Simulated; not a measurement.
# Y6NiSb2, revPBE with spin-orbit coupling: a self-consistent calculation at fixed positions

Program: an electronic-structure code (development build), plane waves with its own PAW datasets. The cell is a known structure type with other elements put in, then strained and with its atoms displaced. It was generated, and needn't be a real material.

## Input

Lengths are in Å, energies in eV and positions fractional. Keys for the starting density, mixing and convergence are left out.

```yaml
crystal:
  lattice:
    - [8.143926, 6.3e-05, -0.015543]
    - [-4.071909, 6.999929, 0.024281]
    - [-0.007989, 0.009798, 4.233343]
  atoms:
    - { symbol: "Y", position: [0.206689, 0.974226, 0.975615] }
    - { symbol: "Y", position: [0.758631, 0.775526, 0.981991] }
    - { symbol: "Y", position: [0.006207, 0.242208, 0.02856] }
    - { symbol: "Y", position: [0.594614, 0.998923, 0.523844] }
    - { symbol: "Y", position: [0.413072, 0.419885, 0.456501] }
    - { symbol: "Y", position: [0.979568, 0.602497, 0.485399] }
    - { symbol: Ni, position: [0.995244, 0.017189, 0.549475] }
    - { symbol: Sb, position: [0.33739, 0.672269, 0.009755] }
    - { symbol: Sb, position: [0.657164, 0.32233, 0.994937] }
kpoints:
  mp_grid: { grid: [3, 3, 4], shift: [0.5, 0.5, 0.5] }
magnetization:
  noncollinear: true
  spin_orbit: true
scf:
  occupations: { method: cold, width: 0.161 }
hamiltonian:
  pseudopotentials: { kind: paw_fr }
  xc: revpbe
basis:
  ecutwfc: 420
```

## Result

- Free energy: -41960.1494 eV per cell, -4662.2388 eV per atom (its zero depends on the PAW datasets)
- Energy extrapolated to zero smearing: -41960.1354 eV per cell
- Valence electrons: 114
- k-points at the start of the run: 18
- Spin: spinor wavefunctions, with every site's spin moment under 0.01 μB

Electrons near each atom are the smooth valence density's integral over a sphere (radii in Å: Y 1.40, Ni 1.38, Sb 1.40). The spheres may overlap, only waves up to 11 Å⁻¹ are summed, and the values aren't ionic charges.

| Atom | Electrons |
|---|---|
| Y 1 | 8.97 |
| Y 2 | 9.01 |
| Y 3 | 8.96 |
| Y 4 | 8.85 |
| Y 5 | 8.83 |
| Y 6 | 8.84 |
| Ni 7 | 17.63 |
| Sb 8 | 13.27 |
| Sb 9 | 13.24 |

Long-wave Fourier components of the smooth valence density, as its integral over the cell times exp(-iG·r), in electrons:

| h k l | d, Å | Re | Im |
|---|---|---|---|
| 1 0 0 | 7.040 | 8.61 | 1.84 |
| 1 -1 0 | 7.039 | 9.39 | 2.52 |
| 0 1 0 | 7.000 | 9.70 | 0.55 |
| 0 0 1 | 4.233 | 7.90 | 3.56 |
| 2 -1 0 | 4.072 | 23.6 | -1.63 |
| 1 1 0 | 4.049 | 25.0 | 1.07 |
| 1 -2 0 | 4.049 | 20.5 | 4.58 |
| 1 -1 -1 | 3.637 | -14.6 | -4.03 |
| 0 1 1 | 3.630 | -12.8 | 10.1 |
| 1 0 -1 | 3.629 | -10.5 | -5.72 |
| 1 0 1 | 3.626 | -14.7 | 2.28 |
| 1 -1 1 | 3.619 | -12.0 | 2.60 |
| 0 1 -1 | 3.615 | -10.6 | -7.13 |
| 2 0 0 | 3.520 | 11.9 | -1.11 |

A later search on this cell and these settings reached a state 3.2 meV per atom lower, so the state above isn't the ground state.
